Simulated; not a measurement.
# CuN2Cr, r2SCAN: a self-consistent calculation at fixed positions

Program: an electronic-structure code (development build), plane waves with its own PAW datasets. The cell is a known structure type with other elements put in, at an estimated volume. It was generated, and needn't be a real material.

## Input

Lengths are in Å, energies in eV and positions fractional. Keys for the starting density, mixing and convergence are left out.

```yaml
crystal:
  lattice:
    - [3.000991, 0.0, 0.0]
    - [-1.500496, 2.598935, 0.0]
    - [0.0, -1.73262, 5.752892]
  atoms:
    - { symbol: Cu, position: [0.0, 0.0, 0.0] }
    - { symbol: "N", position: [0.10792, 0.21584, 0.32376] }
    - { symbol: "N", position: [0.89208, 0.78416, 0.67624] }
    - { symbol: Cr, position: [0.5, 0.0, 0.5] }
kpoints:
  mp_grid: { grid: [7, 7, 3], shift: [0.0, 0.0, 0.0] }
magnetization:
  spin_polarized: false
scf:
  occupations: { method: gaussian, width: 0.0432 }
  lower_state_search: "off"
hamiltonian:
  pseudopotentials: { kind: paw }
  xc: r2scan
basis:
  ecutwfc: 500
```

## Result

- Free energy: -10782.6938 eV per cell, -2695.6734 eV per atom (its zero depends on the PAW datasets)
- Energy extrapolated to zero smearing: -10782.6900 eV per cell
- Valence electrons: 43
- k-points at the start of the run: 44
- Spin: not polarised

Electrons near each atom are the smooth valence density's integral over a sphere (radii in Å: Cu 1.40, N 1.02, Cr 1.40). The spheres may overlap, only waves up to 11 Å⁻¹ are summed, and the values aren't ionic charges.

| Atom | Electrons |
|---|---|
| Cu 1 | 18.87 |
| N 2 | 4.92 |
| N 3 | 4.92 |
| Cr 4 | 14.14 |

Long-wave Fourier components of the smooth valence density, as its integral over the cell times exp(-iG·r), in electrons:

| h k l | d, Å | Re | Im |
|---|---|---|---|
| 0 0 1 | 5.753 | 1.18 | 0.00 |
| 0 0 2 | 2.876 | 19.2 | 0.00 |
| 0 1 -1 | 2.570 | 9.75 | 0.00 |
| 1 -1 0 | 2.570 | 9.74 | 0.00 |
| 1 0 0 | 2.570 | 9.74 | 0.00 |
| 0 1 0 | 2.489 | 22.4 | 0.00 |
| 1 -1 1 | 2.489 | 22.4 | 0.00 |
| 1 0 -1 | 2.489 | 22.4 | 0.00 |
| 1 -1 -1 | 2.226 | 15.2 | 0.00 |
| 0 1 -2 | 2.226 | 15.2 | 0.00 |
| 1 0 1 | 2.226 | 15.2 | 0.00 |
| 0 1 1 | 2.076 | 0.72 | 0.00 |
| 1 -1 2 | 2.076 | 0.72 | 0.00 |
| 1 0 -2 | 2.076 | 0.72 | 0.00 |

This state isn't known to be the ground state.
